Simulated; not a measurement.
# SiLa2, PBE: a self-consistent calculation at fixed positions

Program: an electronic-structure code (development build), plane waves with its own PAW datasets. The cell is a known structure type with other elements put in, then strained and with its atoms displaced. It was generated, and needn't be a real material.

## Input

Lengths are in Å, energies in eV and positions fractional. Keys for the starting density, mixing and convergence are left out.

```yaml
crystal:
  lattice:
    - [0.011684, 3.863263, 3.887018]
    - [3.849308, 0.021468, 3.877234]
    - [3.84311, 3.847281, 0.027667]
  atoms:
    - { symbol: Si, position: [0.999516, 0.991881, 0.002831] }
    - { symbol: La, position: [0.22953, 0.287176, 0.236749] }
    - { symbol: La, position: [0.793085, 0.754925, 0.733884] }
kpoints:
  mp_grid: { grid: [4, 4, 4], shift: [0.5, 0.5, 0.0] }
magnetization:
  spin_polarized: false
scf:
  occupations: { method: fermi_dirac }
  lower_state_search: "off"
hamiltonian:
  pseudopotentials: { kind: paw }
  xc: pbe
basis:
  ecutwfc: 420
```

## Result

- Free energy: -13136.8921 eV per cell, -4378.9640 eV per atom (its zero depends on the PAW datasets)
- Energy extrapolated to zero smearing: -13136.8300 eV per cell
- Valence electrons: 26
- k-points at the start of the run: 32
- Spin: not polarised

Electrons near each atom are the smooth valence density's integral over a sphere (radii in Å: Si 1.40, La 1.40). The spheres may overlap, only waves up to 11 Å⁻¹ are summed, and the values aren't ionic charges.

| Atom | Electrons |
|---|---|
| Si 1 | 3.08 |
| La 2 | 8.16 |
| La 3 | 8.16 |

Long-wave Fourier components of the smooth valence density, as its integral over the cell times exp(-iG·r), in electrons:

| h k l | d, Å | Re | Im |
|---|---|---|---|
| 1 1 1 | 4.470 | 1.18 | 0.23 |
| 1 0 0 | 4.452 | 4.95 | -0.17 |
| 0 1 0 | 4.437 | 1.01 | 0.31 |
| 0 0 1 | 4.428 | 2.21 | -0.06 |
| 1 1 0 | 3.868 | -9.00 | 2.40 |
| 1 0 1 | 3.844 | -9.00 | -0.27 |
| 0 1 1 | 3.840 | -9.13 | 0.52 |
| 2 1 1 | 2.740 | 7.15 | -1.13 |
| 1 2 1 | 2.732 | 7.19 | -1.53 |
| 1 0 -1 | 2.719 | 7.20 | -1.04 |
| 1 1 2 | 2.719 | 7.30 | -0.10 |
| 1 -1 0 | 2.715 | 7.05 | 0.33 |
| 0 1 -1 | 2.714 | 7.10 | -1.40 |
| 2 2 1 | 2.339 | 1.03 | -0.20 |

This state isn't known to be the ground state.
